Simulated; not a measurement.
# Se4In2Zn, LDA with spin-orbit coupling: a self-consistent calculation at fixed positions

Program: an electronic-structure code (development build), plane waves with its own PAW datasets. The cell matches entry 1537376 of the Crystallography Open Database, at 1.046 times its volume per atom.

## Input

Lengths are in Å, energies in eV and positions fractional. Keys for the starting density, mixing and convergence are left out.

```yaml
crystal:
  lattice:
    - [0.0, 5.79742, 0.0]
    - [5.79742, 0.0, 0.0]
    - [2.89871, 2.89871, -5.796405]
  atoms:
    - { symbol: Se, position: [0.35, 0.39, 0.74] }
    - { symbol: Se, position: [0.61, 0.09, 0.26] }
    - { symbol: Se, position: [0.91, 0.87, 0.74] }
    - { symbol: Se, position: [0.13, 0.65, 0.26] }
    - { symbol: In, position: [0.75, 0.25, 0.5] }
    - { symbol: Zn, position: [0.0, 0.0, 0.0] }
    - { symbol: In, position: [0.5, 0.5, 0.0] }
kpoints:
  mp_grid: { grid: [4, 4, 3], shift: [0.0, 0.0, 0.0] }
magnetization:
  noncollinear: true
  spin_orbit: true
scf:
  occupations: { method: fermi_dirac }
hamiltonian:
  pseudopotentials: { kind: paw_fr }
  xc: lda
basis:
  ecutwfc: 420
```

## Result

- Free energy: -35701.7346 eV per cell, -5100.2478 eV per atom (its zero depends on the PAW datasets)
- Energy extrapolated to zero smearing: -35701.7335 eV per cell
- Valence electrons: 102
- k-points at the start of the run: 26
- Spin: spinor wavefunctions, with every site's spin moment under 0.01 μB

Electrons near each atom are the smooth valence density's integral over a sphere (radii in Å: Se 1.40, In 1.40, Zn 1.40). The spheres may overlap, only waves up to 11 Å⁻¹ are summed, and the values aren't ionic charges.

| Atom | Electrons |
|---|---|
| Se 1 | 14.99 |
| Se 2 | 14.99 |
| Se 3 | 14.99 |
| Se 4 | 14.99 |
| In 5 | 11.49 |
| Zn 6 | 11.29 |
| In 7 | 11.50 |

Long-wave Fourier components of the smooth valence density, as its integral over the cell times exp(-iG·r), in electrons:

| h k l | d, Å | Re | Im |
|---|---|---|---|
| 0 0 1 | 5.796 | 7.07 | 0.00 |
| 0 1 0 | 5.185 | 2.32 | -5.33 |
| 0 1 1 | 5.185 | 2.32 | 5.33 |
| 1 0 0 | 5.185 | 2.32 | 5.33 |
| 1 0 1 | 5.185 | 2.32 | -5.33 |
| 1 1 1 | 4.099 | 8.95 | 0.00 |
| 1 -1 0 | 4.099 | 8.95 | 0.00 |
| 1 1 0 | 3.347 | 25.4 | 45.6 |
| 1 1 2 | 3.347 | 25.4 | -45.6 |
| 1 -1 1 | 3.347 | 25.4 | 45.6 |
| 1 -1 -1 | 3.347 | 25.4 | -45.6 |
| 0 1 2 | 3.215 | -1.39 | -11.4 |
| 0 1 -1 | 3.215 | -1.39 | 11.4 |
| 1 0 2 | 3.215 | -1.39 | 11.4 |

This state isn't known to be the ground state.
